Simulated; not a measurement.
# CaF6Zr, a composed functional: a self-consistent calculation at fixed positions

Program: an electronic-structure code (development build), plane waves with its own PAW datasets. The cell is a known structure type with other elements put in, then strained and with its atoms displaced. It was generated, and needn't be a real material.

## Input

Lengths are in Å, energies in eV and positions fractional. Keys for the starting density, mixing and convergence are left out.

```yaml
crystal:
  lattice:
    - [-0.012165, 4.300986, 4.188027]
    - [4.283079, -0.031128, 4.20699]
    - [4.179565, 4.216435, 0.072385]
  atoms:
    - { symbol: Ca, position: [0.500882, 0.487102, 0.504396] }
    - { symbol: F, position: [0.249147, 0.267963, 0.726756] }
    - { symbol: F, position: [0.769851, 0.78959, 0.216059] }
    - { symbol: F, position: [0.804386, 0.245889, 0.246854] }
    - { symbol: F, position: [0.209771, 0.773891, 0.752503] }
    - { symbol: F, position: [0.285824, 0.735697, 0.248404] }
    - { symbol: F, position: [0.732865, 0.242021, 0.774263] }
    - { symbol: Zr, position: [0.011968, 0.97797, 0.035776] }
kpoints:
  mp_grid: { grid: [4, 4, 4], shift: [0.5, 0.5, 0.0] }
magnetization:
  spin_polarized: false
scf:
  occupations: { method: gaussian, width: 0.2451 }
  lower_state_search: "off"
hamiltonian:
  pseudopotentials: { kind: paw }
  xc: { exchange: { b88: 0.89, slater: 0.11 }, correlation: pbe }
total_charge: -1
basis:
  ecutwfc: 420
```

## Result

- Free energy: -10842.3197 eV per cell, -1355.2900 eV per atom (its zero depends on the PAW datasets)
- Energy extrapolated to zero smearing: -10842.2210 eV per cell
- Valence electrons: 65
- k-points at the start of the run: 32
- Spin: not polarised

Electrons near each atom are the smooth valence density's integral over a sphere (radii in Å: Ca 1.40, F 0.96, Zr 1.40). The spheres may overlap, only waves up to 11 Å⁻¹ are summed, and the values aren't ionic charges.

| Atom | Electrons |
|---|---|
| Ca 1 | 9.09 |
| F 2 | 6.78 |
| F 3 | 6.84 |
| F 4 | 6.77 |
| F 5 | 6.75 |
| F 6 | 6.78 |
| F 7 | 6.73 |
| Zr 8 | 10.70 |

Long-wave Fourier components of the smooth valence density, as its integral over the cell times exp(-iG·r), in electrons:

| h k l | d, Å | Re | Im |
|---|---|---|---|
| 0 1 0 | 4.935 | 2.77 | 0.24 |
| 1 0 0 | 4.904 | 3.56 | -0.72 |
| 1 1 1 | 4.889 | -1.09 | -1.51 |
| 0 0 1 | 4.777 | 2.50 | -1.53 |
| 1 0 1 | 4.273 | 26.9 | 0.06 |
| 0 1 1 | 4.236 | 27.6 | 0.42 |
| 1 1 0 | 4.160 | 27.5 | 2.85 |
| 1 -1 0 | 3.050 | 1.43 | 0.78 |
| 1 2 1 | 3.001 | 1.26 | 5.17 |
| 2 1 1 | 3.001 | -0.37 | -0.05 |
| 1 1 2 | 2.968 | 0.22 | 1.75 |
| 0 1 -1 | 2.961 | 0.85 | 4.34 |
| 1 0 -1 | 2.936 | 0.93 | 4.21 |
| 2 0 1 | 2.592 | 8.62 | -2.57 |

This state isn't known to be the ground state.
